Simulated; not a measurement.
# Pt4Cd2Sr4, PBE: a self-consistent calculation at fixed positions

Program: an electronic-structure code (development build), plane waves with its own PAW datasets. The cell is disordered. It was generated, and needn't be a real material.

## Input

Lengths are in Å, energies in eV and positions fractional. Keys for the starting density, mixing and convergence are left out.

```yaml
crystal:
  lattice:
    - [8.244095, -0.434607, -1.465637]
    - [-0.722706, 5.927118, 0.921246]
    - [-0.253581, 1.333879, 5.86457]
  atoms:
    - { symbol: Pt, position: [0.599415, 0.646563, 0.936544] }
    - { symbol: Pt, position: [0.44446, 0.687572, 0.246036] }
    - { symbol: Pt, position: [0.155045, 0.645347, 0.953986] }
    - { symbol: Pt, position: [0.968435, 0.202834, 0.9909] }
    - { symbol: Cd, position: [0.480266, 0.174292, 0.003271] }
    - { symbol: Cd, position: [0.311508, 0.639552, 0.622857] }
    - { symbol: Sr, position: [0.200006, 0.137188, 0.57612] }
    - { symbol: Sr, position: [0.914137, 0.50257, 0.275543] }
    - { symbol: Sr, position: [0.588513, 0.207251, 0.528862] }
    - { symbol: Sr, position: [0.833427, 0.803615, 0.58831] }
kpoints:
  mp_grid: { grid: [3, 3, 3], shift: [0.0, 0.0, 0.5] }
magnetization:
  spin_polarized: false
scf:
  occupations: { method: fermi_dirac }
  lower_state_search: "off"
hamiltonian:
  pseudopotentials: { kind: paw }
  xc: pbe
basis:
  ecutwfc: 420
```

## Result

- Free energy: -80777.8950 eV per cell, -8077.7895 eV per atom (its zero depends on the PAW datasets)
- Energy extrapolated to zero smearing: -80777.7880 eV per cell
- Valence electrons: 152
- k-points at the start of the run: 14
- Spin: not polarised

Electrons near each atom are the smooth valence density's integral over a sphere (radii in Å: Pt 1.40, Cd 1.40, Sr 1.40). The spheres may overlap, only waves up to 11 Å⁻¹ are summed, and the values aren't ionic charges.

| Atom | Electrons |
|---|---|
| Pt 1 | 16.95 |
| Pt 2 | 16.92 |
| Pt 3 | 16.93 |
| Pt 4 | 16.70 |
| Cd 5 | 18.79 |
| Cd 6 | 18.89 |
| Sr 7 | 8.11 |
| Sr 8 | 8.15 |
| Sr 9 | 8.10 |
| Sr 10 | 8.09 |

Long-wave Fourier components of the smooth valence density, as its integral over the cell times exp(-iG·r), in electrons:

| h k l | d, Å | Re | Im |
|---|---|---|---|
| 1 0 0 | 8.110 | -22.0 | -17.9 |
| 0 1 0 | 5.567 | -21.6 | 16.3 |
| 0 0 1 | 5.513 | 28.4 | 9.12 |
| 1 0 -1 | 4.957 | -9.60 | 0.64 |
| 1 -1 0 | 4.881 | -10.0 | 21.3 |
| 0 1 1 | 4.831 | -6.39 | -7.76 |
| 1 -1 -1 | 4.706 | -5.69 | -4.81 |
| 1 1 0 | 4.345 | 16.0 | -2.80 |
| 1 0 1 | 4.244 | 7.00 | 8.78 |
| 2 0 0 | 4.055 | 23.8 | 4.93 |
| 1 1 1 | 3.754 | -17.9 | -1.74 |
| 2 -1 -1 | 3.584 | -10.3 | 35.7 |
| 2 0 -1 | 3.560 | 23.2 | 4.07 |
| 2 -1 0 | 3.490 | 8.14 | 25.9 |

This state isn't known to be the ground state.
